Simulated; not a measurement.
# Ni4N, PBE: a self-consistent calculation at fixed positions

Program: an electronic-structure code (development build), plane waves with its own PAW datasets. The cell is a known structure type with other elements put in, then strained and with its atoms displaced. It was generated, and needn't be a real material.

## Input

Lengths are in Å, energies in eV and positions fractional. Keys for the starting density, mixing and convergence are left out.

```yaml
crystal:
  lattice:
    - [3.56537, 0.017718, 0.008674]
    - [0.017718, 3.540195, 0.000572]
    - [0.008674, 0.000572, 3.511099]
  atoms:
    - { symbol: Ni, position: [0.988211, 0.050048, 0.968708] }
    - { symbol: Ni, position: [0.991039, 0.507845, 0.498782] }
    - { symbol: Ni, position: [0.538352, 0.034798, 0.531579] }
    - { symbol: Ni, position: [0.554849, 0.481239, 0.969667] }
    - { symbol: "N", position: [0.482158, 0.514819, 0.48197] }
kpoints:
  mp_grid: { grid: [5, 5, 5], shift: [0.0, 0.0, 0.5] }
magnetization:
  spin_polarized: false
scf:
  occupations: { method: fermi_dirac }
  lower_state_search: "off"
hamiltonian:
  pseudopotentials: { kind: paw }
  xc: pbe
basis:
  ecutwfc: 420
```

## Result

- Free energy: -23740.4677 eV per cell, -4748.0935 eV per atom (its zero depends on the PAW datasets)
- Energy extrapolated to zero smearing: -23740.3553 eV per cell
- Valence electrons: 77
- k-points at the start of the run: 63
- Spin: not polarised

Electrons near each atom are the smooth valence density's integral over a sphere (radii in Å: Ni 1.38, N 1.02). The spheres may overlap, only waves up to 11 Å⁻¹ are summed, and the values aren't ionic charges.

| Atom | Electrons |
|---|---|
| Ni 1 | 18.15 |
| Ni 2 | 19.10 |
| Ni 3 | 19.15 |
| Ni 4 | 19.25 |
| N 5 | 5.62 |

Long-wave Fourier components of the smooth valence density, as its integral over the cell times exp(-iG·r), in electrons:

| h k l | d, Å | Re | Im |
|---|---|---|---|
| 1 0 0 | 3.565 | -2.37 | 9.96 |
| 0 1 0 | 3.540 | -4.54 | -8.39 |
| 0 0 1 | 3.511 | -3.83 | 7.98 |
| 1 1 0 | 2.525 | 3.42 | -0.24 |
| 1 0 1 | 2.508 | 1.24 | -0.16 |
| 1 -1 0 | 2.500 | 0.55 | -1.24 |
| 1 0 -1 | 2.495 | 4.41 | 3.68 |
| 0 1 1 | 2.493 | 4.32 | -0.65 |
| 0 1 -1 | 2.493 | 1.12 | -6.17 |
| 1 1 1 | 2.053 | 38.3 | -7.53 |
| 1 1 -1 | 2.046 | 38.2 | -11.4 |
| 1 -1 1 | 2.039 | 38.0 | 1.23 |
| 1 -1 -1 | 2.033 | 37.7 | -1.72 |
| 2 0 0 | 1.783 | 36.0 | -7.48 |

This state isn't known to be the ground state.
